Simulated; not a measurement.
# Ba2Te2Ga, r2SCAN: a self-consistent calculation at fixed positions

Program: an electronic-structure code (development build), plane waves with its own PAW datasets. The cell is a crystal's, with a point defect. It was generated, and needn't be a real material.

## Input

Lengths are in Å, energies in eV and positions fractional. Keys for the starting density, mixing and convergence are left out.

```yaml
crystal:
  lattice:
    - [-3.612923, 7.078836, 3.502625]
    - [3.614091, -0.020148, 3.544089]
    - [3.598612, 3.534597, -0.004669]
  atoms:
    - { symbol: Ba, position: [0.005908, 0.013051, 0.943144] }
    - { symbol: Ba, position: [0.496992, 0.479993, 0.001294] }
    - { symbol: Te, position: [0.23828, 0.704434, 0.529263] }
    - { symbol: Te, position: [0.748619, 0.258022, 0.503118] }
    - { symbol: Ga, position: [0.127331, 0.405009, 0.224683] }
kpoints:
  mp_grid: { grid: [3, 4, 5], shift: [0.0, 0.0, 0.5] }
magnetization:
  spin_polarized: false
scf:
  occupations: { method: fermi_dirac, width: 0.1058 }
  lower_state_search: "off"
hamiltonian:
  pseudopotentials: { kind: paw }
  xc: r2scan
basis:
  ecutwfc: 500
```

## Result

- Free energy: -29714.4897 eV per cell, -5942.8979 eV per atom (its zero depends on the PAW datasets)
- Energy extrapolated to zero smearing: -29714.4440 eV per cell
- Valence electrons: 65
- k-points at the start of the run: 31
- Spin: not polarised

Electrons near each atom are the smooth valence density's integral over a sphere (radii in Å: Ba 1.40, Te 1.40, Ga 1.40). The spheres may overlap, only waves up to 11 Å⁻¹ are summed, and the values aren't ionic charges.

| Atom | Electrons |
|---|---|
| Ba 1 | 7.44 |
| Ba 2 | 7.35 |
| Te 3 | 14.18 |
| Te 4 | 14.18 |
| Ga 5 | 12.01 |

Long-wave Fourier components of the smooth valence density, as its integral over the cell times exp(-iG·r), in electrons:

| h k l | d, Å | Re | Im |
|---|---|---|---|
| 1 0 0 | 8.203 | 9.53 | -9.18 |
| 0 1 1 | 4.332 | -5.38 | 8.76 |
| 0 1 0 | 4.288 | -12.8 | -7.71 |
| 1 0 1 | 4.280 | -5.44 | -6.97 |
| 1 -1 0 | 4.134 | -14.6 | 11.8 |
| 0 0 1 | 4.110 | -11.6 | -6.12 |
| 1 1 1 | 4.102 | -12.6 | 11.1 |
| 2 0 0 | 4.101 | -13.3 | -12.6 |
| 1 -1 -1 | 3.606 | 20.6 | -1.43 |
| 2 0 1 | 3.542 | 20.4 | -0.29 |
| 1 1 0 | 3.536 | 19.9 | 5.42 |
| 2 -1 0 | 3.290 | 7.77 | 7.97 |
| 1 0 -1 | 3.270 | 5.21 | 3.49 |
| 2 1 1 | 3.240 | 4.11 | 6.17 |

This state isn't known to be the ground state.
